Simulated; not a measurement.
# Pb2Mn4O8, PBE: a self-consistent calculation at fixed positions

Program: an electronic-structure code (development build), plane waves with its own PAW datasets. The cell is a known structure type with other elements put in, at an estimated volume, with no exact symmetry. It was generated, and needn't be a real material.

## Input

Lengths are in Å, energies in eV and positions fractional. Keys for the starting density, mixing and convergence are left out.

```yaml
crystal:
  lattice:
    - [2.82228294, 0.0, 4.43622098]
    - [0.0, 8.44370668, 0.0]
    - [-2.43681502, 0.0, 4.43622098]
  atoms:
    - { symbol: Pb, position: [0.9401, 0.75, 0.0297] }
    - { symbol: Pb, position: [0.0598, 0.25, 0.9698] }
    - { symbol: Mn, position: [0.6547, 0.9454, 0.6402], spin: 4.5 }
    - { symbol: Mn, position: [0.3417, 0.0537, 0.2965], spin: 4.5 }
    - { symbol: Mn, position: [0.3425, 0.4456, 0.2966], spin: 4.5 }
    - { symbol: Mn, position: [0.656, 0.5538, 0.6385], spin: 4.5 }
    - { symbol: O, position: [0.6183, 0.9432, 0.0032] }
    - { symbol: O, position: [0.6196, 0.5554, 0.0022] }
    - { symbol: O, position: [0.9988, 0.0001, 0.3593] }
    - { symbol: O, position: [0.9995, 0.4988, 0.3591] }
    - { symbol: O, position: [0.3812, 0.0561, 0.6219] }
    - { symbol: O, position: [0.3892, 0.4425, 0.6146] }
    - { symbol: O, position: [0.3705, 0.2505, 0.1625] }
    - { symbol: O, position: [0.631, 0.7502, 0.5313] }
kpoints:
  mp_grid: { grid: [4, 2, 4], shift: [0.0, 0.5, 0.0] }
magnetization:
  spin_polarized: true
scf:
  occupations: { method: fermi_dirac }
hamiltonian:
  pseudopotentials: { kind: paw }
  xc: pbe
basis:
  ecutwfc: 420
```

## Result

- Free energy: -43944.9118 eV per cell, -3138.9223 eV per atom (its zero depends on the PAW datasets)
- Energy extrapolated to zero smearing: -43944.7854 eV per cell
- Valence electrons: 136
- k-points at the start of the run: 16
- Spin: collinear
- Total spin moment of the cell: about -0.1 μB

Electrons near each atom are the smooth valence density's integral over a sphere (radii in Å: Pb 1.40, Mn 1.40, O 0.95). The spheres may overlap, only waves up to 11 Å⁻¹ are summed, and the values aren't ionic charges. The spin moments are the program's own, from other spheres that don't overlap.

| Atom | Electrons | Spin moment, μB |
|---|---|---|
| Pb 1 | 11.89 | 0.00 |
| Pb 2 | 11.89 | 0.00 |
| Mn 3 | 16.60 | 2.20 |
| Mn 4 | 16.55 | -2.23 |
| Mn 5 | 16.63 | -2.17 |
| Mn 6 | 16.62 | 2.19 |
| O 7 | 5.80 | 0.01 |
| O 8 | 5.80 | 0.01 |
| O 9 | 5.81 | 0.00 |
| O 10 | 5.81 | 0.00 |
| O 11 | 5.81 | -0.01 |
| O 12 | 5.82 | -0.01 |
| O 13 | 5.81 | -0.03 |
| O 14 | 5.82 | 0.02 |

Long-wave Fourier components of the smooth valence density, as its integral over the cell times exp(-iG·r), in electrons:

| h k l | d, Å | Re | Im |
|---|---|---|---|
| 0 1 0 | 8.444 | -0.01 | -0.07 |
| 1 0 0 | 4.609 | -21.0 | 0.09 |
| 0 0 1 | 4.437 | -9.43 | -9.33 |
| 1 0 1 | 4.436 | -9.03 | -9.32 |
| 0 2 0 | 4.222 | 34.0 | 0.44 |
| 1 1 0 | 4.046 | -32.3 | -0.35 |
| 1 -1 0 | 4.046 | 32.6 | -0.28 |
| 0 1 1 | 3.928 | -12.8 | -4.03 |
| 0 1 -1 | 3.928 | 13.2 | -4.44 |
| 1 1 1 | 3.927 | 12.9 | 4.42 |
| 1 -1 1 | 3.927 | -13.0 | -4.45 |
| 1 2 0 | 3.113 | -27.4 | -0.30 |
| 1 -2 0 | 3.113 | -27.2 | 0.35 |
| 0 2 1 | 3.059 | -31.7 | -2.78 |

This state isn't known to be the ground state.
